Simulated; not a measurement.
# PdF3Tl, LDA: a self-consistent calculation at fixed positions

Program: an electronic-structure code (development build), plane waves with its own PAW datasets. The cell is a known structure type with other elements put in, at an estimated volume. It was generated, and needn't be a real material.

## Input

Lengths are in Å, energies in eV and positions fractional. Keys for the starting density, mixing and convergence are left out.

```yaml
crystal:
  lattice:
    - [4.42429802, 0.0, 0.0]
    - [0.0, 4.42429802, 0.0]
    - [0.0, 0.0, 4.42429802]
  atoms:
    - { symbol: Pd, position: [0.0, 0.0, 0.0], spin: 2.0 }
    - { symbol: F, position: [0.5, 0.0, 0.0] }
    - { symbol: F, position: [0.0, 0.5, 0.0] }
    - { symbol: F, position: [0.0, 0.0, 0.5] }
    - { symbol: Tl, position: [0.5, 0.5, 0.5] }
kpoints:
  mp_grid: { grid: [4, 4, 4], shift: [0.5, 0.5, 0.5] }
magnetization:
  spin_polarized: true
scf:
  occupations: { method: gaussian, width: 0.083 }
hamiltonian:
  pseudopotentials: { kind: paw }
  xc: lda
basis:
  ecutwfc: 420
```

## Result

- Free energy: -20370.3550 eV per cell, -4074.0710 eV per atom (its zero depends on the PAW datasets)
- Energy extrapolated to zero smearing: -20370.3550 eV per cell
- Valence electrons: 52
- k-points at the start of the run: 4
- Spin: collinear, with every site's spin moment under 0.01 μB

Electrons near each atom are the smooth valence density's integral over a sphere (radii in Å: Pd 1.40, F 0.96, Tl 1.40). The spheres may overlap, only waves up to 11 Å⁻¹ are summed, and the values aren't ionic charges.

| Atom | Electrons |
|---|---|
| Pd 1 | 16.90 |
| F 2 | 6.60 |
| F 3 | 6.60 |
| F 4 | 6.60 |
| Tl 5 | 11.05 |

Long-wave Fourier components of the smooth valence density, as its integral over the cell times exp(-iG·r), in electrons:

| h k l | d, Å | Re | Im |
|---|---|---|---|
| 0 0 1 | 4.424 | 11.3 | 0.00 |
| 0 1 0 | 4.424 | 11.3 | 0.00 |
| 1 0 0 | 4.424 | 11.3 | 0.00 |
| 0 1 1 | 3.128 | 13.5 | 0.00 |
| 0 1 -1 | 3.128 | 13.5 | 0.00 |
| 1 0 1 | 3.128 | 13.5 | 0.00 |
| 1 0 -1 | 3.128 | 13.5 | 0.00 |
| 1 1 0 | 3.128 | 13.5 | 0.00 |
| 1 -1 0 | 3.128 | 13.5 | 0.00 |
| 1 1 1 | 2.554 | -10.4 | 0.00 |
| 1 1 -1 | 2.554 | -10.4 | 0.00 |
| 1 -1 1 | 2.554 | -10.4 | 0.00 |
| 1 -1 -1 | 2.554 | -10.4 | 0.00 |
| 0 0 2 | 2.212 | 26.2 | 0.00 |

This state isn't known to be the ground state.
